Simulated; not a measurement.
# Cu2S2, PBE +U with spin-orbit coupling: a self-consistent calculation at fixed positions

Program: an electronic-structure code (development build), plane waves with its own PAW datasets. The cell is a known structure type with other elements put in, at an estimated volume. It was generated, and needn't be a real material.

## Input

Lengths are in Å, energies in eV and positions fractional. Keys for the starting density, mixing and convergence are left out.

```yaml
crystal:
  lattice:
    - [2.83210971, 0.0, 0.0]
    - [0.0, 3.67321496, 0.0]
    - [0.0, 0.0, 6.24410566]
  atoms:
    - { symbol: Cu, position: [0.25, 0.75, 0.4527], spin: 1, spin_axis: [0.0, 0.0, 1.0] }
    - { symbol: Cu, position: [0.75, 0.25, 0.5473], spin: 1, spin_axis: [0.0, 0.0, 1.0] }
    - { symbol: S, position: [0.25, 0.25, 0.2213] }
    - { symbol: S, position: [0.75, 0.75, 0.7787] }
kpoints:
  mp_grid: { grid: [6, 5, 3], shift: [0.0, 0.0, 0.5] }
magnetization:
  noncollinear: true
  spin_orbit: true
scf:
  occupations: { method: fermi_dirac, width: 0.0265 }
hamiltonian:
  pseudopotentials: { kind: paw_fr }
  xc: pbe
  hubbard:
    projectors: all-electron-ortho-atomic
    sites: [{ species: Cu, l: d, u_eff: 3.81 }]
basis:
  ecutwfc: 420
```

## Result

- Free energy: -15053.6767 eV per cell, -3763.4192 eV per atom (its zero depends on the PAW datasets)
- Energy extrapolated to zero smearing: -15053.6751 eV per cell
- Valence electrons: 50
- k-points at the start of the run: 24
- Spin: spinor wavefunctions, with every site's spin moment under 0.01 μB

Electrons near each atom are the smooth valence density's integral over a sphere (radii in Å: Cu 1.40, S 1.32). The spheres may overlap, only waves up to 11 Å⁻¹ are summed, and the values aren't ionic charges.

| Atom | Electrons |
|---|---|
| Cu 1 | 18.98 |
| Cu 2 | 18.98 |
| S 3 | 5.20 |
| S 4 | 5.20 |

Eigenvalues of the Hubbard occupation matrices (spin and orbital together):

- Cu 1 3d: 0.96 0.96 0.98 0.98 0.98 0.98 0.98 0.98 0.99 0.99
- Cu 2 3d: 0.96 0.96 0.98 0.98 0.98 0.98 0.98 0.98 0.99 0.99

Long-wave Fourier components of the smooth valence density, as the integral over the cell of the density times exp(-iG·r), in electrons:

| h k l | d, Å | Re | Im |
|---|---|---|---|
| 0 0 1 | 6.244 | -32.0 | 0.00 |
| 0 1 1 | 3.166 | 3.33 | 0.00 |
| 0 1 -1 | 3.166 | -3.33 | 0.00 |
| 0 0 2 | 3.122 | 19.5 | 0.00 |
| 1 0 1 | 2.579 | -11.7 | 0.00 |
| 1 0 -1 | 2.579 | 11.7 | 0.00 |
| 0 1 2 | 2.379 | -15.4 | 0.00 |
| 0 1 -2 | 2.379 | 15.4 | 0.00 |
| 1 1 0 | 2.243 | 22.2 | 0.00 |
| 1 -1 0 | 2.243 | -22.2 | 0.00 |
| 1 1 1 | 2.111 | -23.1 | 0.00 |
| 1 1 -1 | 2.111 | -23.1 | 0.00 |
| 1 -1 1 | 2.111 | 23.1 | 0.00 |
| 1 -1 -1 | 2.111 | 23.1 | 0.00 |

This state isn't known to be the ground state.
